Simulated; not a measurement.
# Ba2Ti2O6, r2SCAN: a self-consistent calculation at fixed positions

Program: an electronic-structure code (development build), plane waves with its own PAW datasets. The cell matches entry 2100862 of the Crystallography Open Database, at 1.048 times its volume per atom.

## Input

Lengths are in Å, energies in eV and positions fractional. Keys for the starting density, mixing and convergence are left out.

```yaml
crystal:
  lattice:
    - [4.06846794, 4.06846794, 0.0]
    - [4.06846794, -4.06846794, 0.0]
    - [0.0, 0.0, 4.06846794]
  atoms:
    - { symbol: Ba, position: [0.0, 0.5, 0.5] }
    - { symbol: Ba, position: [0.5, 0.0, 0.5] }
    - { symbol: Ti, position: [0.0, 0.0, 0.0] }
    - { symbol: Ti, position: [0.5, 0.5, 0.0] }
    - { symbol: O, position: [0.25, 0.25, 0.0] }
    - { symbol: O, position: [0.75, 0.75, 0.0] }
    - { symbol: O, position: [0.25, 0.75, 0.0] }
    - { symbol: O, position: [0.75, 0.25, 0.0] }
    - { symbol: O, position: [0.0, 0.0, 0.5] }
    - { symbol: O, position: [0.5, 0.5, 0.5] }
kpoints:
  mp_grid: { grid: [3, 3, 5], shift: [0.5, 0.5, 0.0] }
magnetization:
  spin_polarized: false
scf:
  occupations: { method: fermi_dirac, width: 0.057 }
hamiltonian:
  pseudopotentials: { kind: paw }
  xc: r2scan
basis:
  ecutwfc: 500
```

## Result

- Free energy: -20367.3793 eV per cell, -2036.7379 eV per atom (its zero depends on the PAW datasets)
- Energy extrapolated to zero smearing: -20367.3793 eV per cell
- Valence electrons: 80
- k-points at the start of the run: 9
- Spin: not polarised

Electrons near each atom are the smooth valence density's integral over a sphere (radii in Å: Ba 1.40, Ti 1.40, O 0.95). The spheres may overlap, only waves up to 11 Å⁻¹ are summed, and the values aren't ionic charges.

| Atom | Electrons |
|---|---|
| Ba 1 | 7.40 |
| Ba 2 | 7.40 |
| Ti 3 | 11.37 |
| Ti 4 | 11.37 |
| O 5 | 5.71 |
| O 6 | 5.71 |
| O 7 | 5.71 |
| O 8 | 5.71 |
| O 9 | 5.71 |
| O 10 | 5.71 |

Long-wave Fourier components of the smooth valence density, as its integral over the cell times exp(-iG·r), in electrons:

| h k l | d, Å | Re | Im |
|---|---|---|---|
| 0 0 1 | 4.069 | 17.0 | 0.00 |
| 1 1 0 | 4.069 | 17.0 | 0.00 |
| 1 -1 0 | 4.069 | 17.0 | 0.00 |
| 0 2 0 | 2.877 | 11.2 | 0.00 |
| 1 1 1 | 2.877 | 11.2 | 0.00 |
| 1 1 -1 | 2.877 | 11.2 | 0.00 |
| 1 -1 1 | 2.877 | 11.2 | 0.00 |
| 1 -1 -1 | 2.877 | 11.2 | 0.00 |
| 2 0 0 | 2.877 | 11.2 | 0.00 |
| 0 2 1 | 2.349 | -14.6 | 0.00 |
| 0 2 -1 | 2.349 | -14.6 | 0.00 |
| 2 0 1 | 2.349 | -14.6 | 0.00 |
| 2 0 -1 | 2.349 | -14.6 | 0.00 |
| 0 0 2 | 2.034 | 30.4 | 0.00 |

This state isn't known to be the ground state.
